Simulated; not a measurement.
# Cu4Sm4H2, r2SCAN: a self-consistent calculation at fixed positions

Program: an electronic-structure code (development build), plane waves with its own PAW datasets. The cell is a known structure type with other elements put in, at an estimated volume. It was generated, and needn't be a real material.

## Input

Lengths are in Å, energies in eV and positions fractional. Keys for the starting density, mixing and convergence are left out.

```yaml
crystal:
  lattice:
    - [7.621322, 0.0, 0.0]
    - [0.0, 7.621322, 0.0]
    - [0.0, 0.0, 3.760623]
  atoms:
    - { symbol: Cu, position: [0.3783, 0.8783, 0.0] }
    - { symbol: Cu, position: [0.1217, 0.3783, 0.0] }
    - { symbol: Cu, position: [0.6217, 0.1217, 0.0] }
    - { symbol: Cu, position: [0.8783, 0.6217, 0.0] }
    - { symbol: Sm, position: [0.17225, 0.67225, 0.5] }
    - { symbol: Sm, position: [0.32775, 0.17225, 0.5] }
    - { symbol: Sm, position: [0.82775, 0.32775, 0.5] }
    - { symbol: Sm, position: [0.67225, 0.82775, 0.5] }
    - { symbol: H, position: [0.0, 0.0, 0.0] }
    - { symbol: H, position: [0.5, 0.5, 0.0] }
kpoints:
  mp_grid: { grid: [3, 3, 5], shift: [0.0, 0.0, 0.0] }
magnetization:
  spin_polarized: false
scf:
  occupations: { method: cold, width: 0.1169 }
hamiltonian:
  pseudopotentials: { kind: paw }
  xc: r2scan
basis:
  ecutwfc: 500
```

## Result

- Free energy: -59567.0094 eV per cell, -5956.7009 eV per atom (its zero depends on the PAW datasets)
- Energy extrapolated to zero smearing: -59567.0842 eV per cell
- Valence electrons: 142
- k-points at the start of the run: 23 (the crystal's symmetry wasn't imposed)
- Spin: not polarised

Electrons near each atom are the smooth valence density's integral over a sphere (radii in Å: Cu 1.40, Sm 1.40, H 0.66). The spheres may overlap, only waves up to 11 Å⁻¹ are summed, and the values aren't ionic charges.

| Atom | Electrons |
|---|---|
| Cu 1 | 18.55 |
| Cu 2 | 18.55 |
| Cu 3 | 18.55 |
| Cu 4 | 18.55 |
| Sm 5 | 13.67 |
| Sm 6 | 13.67 |
| Sm 7 | 13.67 |
| Sm 8 | 13.67 |
| H 9 | 0.49 |
| H 10 | 0.49 |

Long-wave Fourier components of the smooth valence density, as its integral over the cell times exp(-iG·r), in electrons:

| h k l | d, Å | Re | Im |
|---|---|---|---|
| 1 1 0 | 5.389 | -45.7 | 0.00 |
| 1 -1 0 | 5.389 | -45.7 | 0.00 |
| 0 2 0 | 3.811 | -19.3 | 0.00 |
| 2 0 0 | 3.811 | -19.3 | 0.00 |
| 0 0 1 | 3.761 | 23.7 | 0.00 |
| 1 2 0 | 3.408 | 14.3 | 0.00 |
| 1 -2 0 | 3.408 | -14.3 | 0.00 |
| 2 1 0 | 3.408 | -14.3 | 0.00 |
| 2 -1 0 | 3.408 | 14.3 | 0.00 |
| 1 1 1 | 3.084 | -21.2 | 0.00 |
| 1 1 -1 | 3.084 | -21.2 | 0.00 |
| 1 -1 1 | 3.084 | -21.2 | 0.00 |
| 1 -1 -1 | 3.084 | -21.2 | 0.00 |
| 2 2 0 | 2.695 | 11.4 | 0.00 |

This state isn't known to be the ground state.
